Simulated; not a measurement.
# CsGdS2, PBE: a self-consistent calculation at fixed positions

Program: an electronic-structure code (development build), plane waves with its own PAW datasets. The cell matches entry 4004081 of the Crystallography Open Database, at 0.999 times its volume per atom.

## Input

Lengths are in Å, energies in eV and positions fractional. Keys for the starting density, mixing and convergence are left out.

```yaml
crystal:
  lattice:
    - [2.057693, 3.564025, 0.0]
    - [-2.057693, 3.564025, 0.0]
    - [-2.057693, 1.188005, 8.009993]
  atoms:
    - { symbol: Cs, position: [0.0, 0.0, 0.0] }
    - { symbol: Gd, position: [0.5, 0.0, 0.5] }
    - { symbol: S, position: [0.2336, 0.5328, 0.7008] }
    - { symbol: S, position: [0.7664, 0.4672, 0.2992] }
kpoints:
  mp_grid: { grid: [5, 5, 3], shift: [0.0, 0.0, 0.5] }
magnetization:
  spin_polarized: false
scf:
  occupations: { method: fermi_dirac }
  lower_state_search: "off"
hamiltonian:
  pseudopotentials: { kind: paw }
  xc: pbe
basis:
  ecutwfc: 420
```

## Result

- Free energy: -16806.8615 eV per cell, -4201.7154 eV per atom (its zero depends on the PAW datasets)
- Energy extrapolated to zero smearing: -16806.4366 eV per cell
- Valence electrons: 39
- k-points at the start of the run: 24
- Spin: not polarised

Electrons near each atom are the smooth valence density's integral over a sphere (radii in Å: Cs 1.40, Gd 1.40, S 1.32). The spheres may overlap, only waves up to 11 Å⁻¹ are summed, and the values aren't ionic charges.

| Atom | Electrons |
|---|---|
| Cs 1 | 6.72 |
| Gd 2 | 15.72 |
| S 3 | 5.31 |
| S 4 | 5.31 |

Long-wave Fourier components of the smooth valence density, as its integral over the cell times exp(-iG·r), in electrons:

| h k l | d, Å | Re | Im |
|---|---|---|---|
| 0 0 1 | 8.010 | -12.2 | 0.00 |
| 0 0 2 | 4.005 | 11.0 | 0.00 |
| 0 1 1 | 3.526 | -7.11 | 0.00 |
| 1 0 0 | 3.526 | -7.11 | 0.00 |
| 1 1 0 | 3.526 | -7.11 | 0.00 |
| 0 1 0 | 3.417 | 8.96 | 0.00 |
| 1 0 -1 | 3.417 | 8.96 | 0.00 |
| 1 1 1 | 3.417 | 8.96 | 0.00 |
| 0 1 2 | 3.065 | 18.9 | 0.00 |
| 1 0 1 | 3.065 | 18.9 | 0.00 |
| 1 1 -1 | 3.065 | 18.9 | 0.00 |
| 0 1 -1 | 2.863 | -4.97 | 0.00 |
| 1 0 -2 | 2.863 | -4.97 | 0.00 |
| 1 1 2 | 2.863 | -4.97 | 0.00 |

This state isn't known to be the ground state.
